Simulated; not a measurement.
# Rh2N2, r2SCAN with spin-orbit coupling: a self-consistent calculation at fixed positions

Program: an electronic-structure code (development build), plane waves with its own PAW datasets. The cell is a known structure type with other elements put in, at an estimated volume. It was generated, and needn't be a real material.

## Input

Lengths are in Å, energies in eV and positions fractional. Keys for the starting density, mixing and convergence are left out.

```yaml
crystal:
  lattice:
    - [1.466794, 2.54056, 0.0]
    - [-1.466794, 2.54056, 0.0]
    - [0.0, 0.0, 4.284394]
  atoms:
    - { symbol: Rh, position: [0.0, 0.0, 0.0], spin: 1, spin_axis: [0.0, 0.0, 1.0] }
    - { symbol: Rh, position: [0.0, 0.0, 0.5], spin: -1, spin_axis: [0.0, 0.0, 1.0] }
    - { symbol: "N", position: [0.33333, 0.33334, 0.25] }
    - { symbol: "N", position: [0.66666, 0.66667, 0.75] }
kpoints:
  mp_grid: { grid: [7, 7, 4], shift: [0.0, 0.0, 0.5] }
magnetization:
  noncollinear: true
  spin_orbit: true
scf:
  occupations: { method: gaussian, width: 0.0452 }
hamiltonian:
  pseudopotentials: { kind: paw_fr }
  xc: r2scan
basis:
  ecutwfc: 500
```

## Result

- Free energy: -13579.3726 eV per cell, -3394.8432 eV per atom (its zero depends on the PAW datasets)
- Energy extrapolated to zero smearing: -13579.3717 eV per cell
- Valence electrons: 44
- k-points at the start of the run: 16
- Spin: spinor wavefunctions, with every site's spin moment under 0.01 μB

Electrons near each atom are the smooth valence density's integral over a sphere (radii in Å: Rh 1.40, N 1.02). The spheres may overlap, only waves up to 11 Å⁻¹ are summed, and the values aren't ionic charges.

| Atom | Electrons |
|---|---|
| Rh 1 | 18.19 |
| Rh 2 | 18.19 |
| N 3 | 5.35 |
| N 4 | 5.35 |

Long-wave Fourier components of the smooth valence density, as its integral over the cell times exp(-iG·r), in electrons:

| h k l | d, Å | Re | Im |
|---|---|---|---|
| 0 1 0 | 2.541 | 15.4 | 0.00 |
| 1 0 0 | 2.541 | 15.4 | 0.00 |
| 1 1 0 | 2.541 | 15.4 | 0.00 |
| 0 1 1 | 2.185 | -4.17 | 0.00 |
| 0 1 -1 | 2.185 | 4.17 | 0.00 |
| 1 1 1 | 2.185 | 4.17 | 0.00 |
| 1 1 -1 | 2.185 | -4.17 | 0.00 |
| 1 0 1 | 2.185 | -4.17 | 0.00 |
| 1 0 -1 | 2.185 | 4.17 | 0.00 |
| 0 0 2 | 2.142 | 10.2 | 0.00 |
| 0 1 2 | 1.638 | 10.7 | 0.00 |
| 0 1 -2 | 1.638 | 10.7 | 0.00 |
| 1 0 2 | 1.638 | 10.7 | 0.00 |
| 1 0 -2 | 1.638 | 10.7 | 0.00 |

This state isn't known to be the ground state.
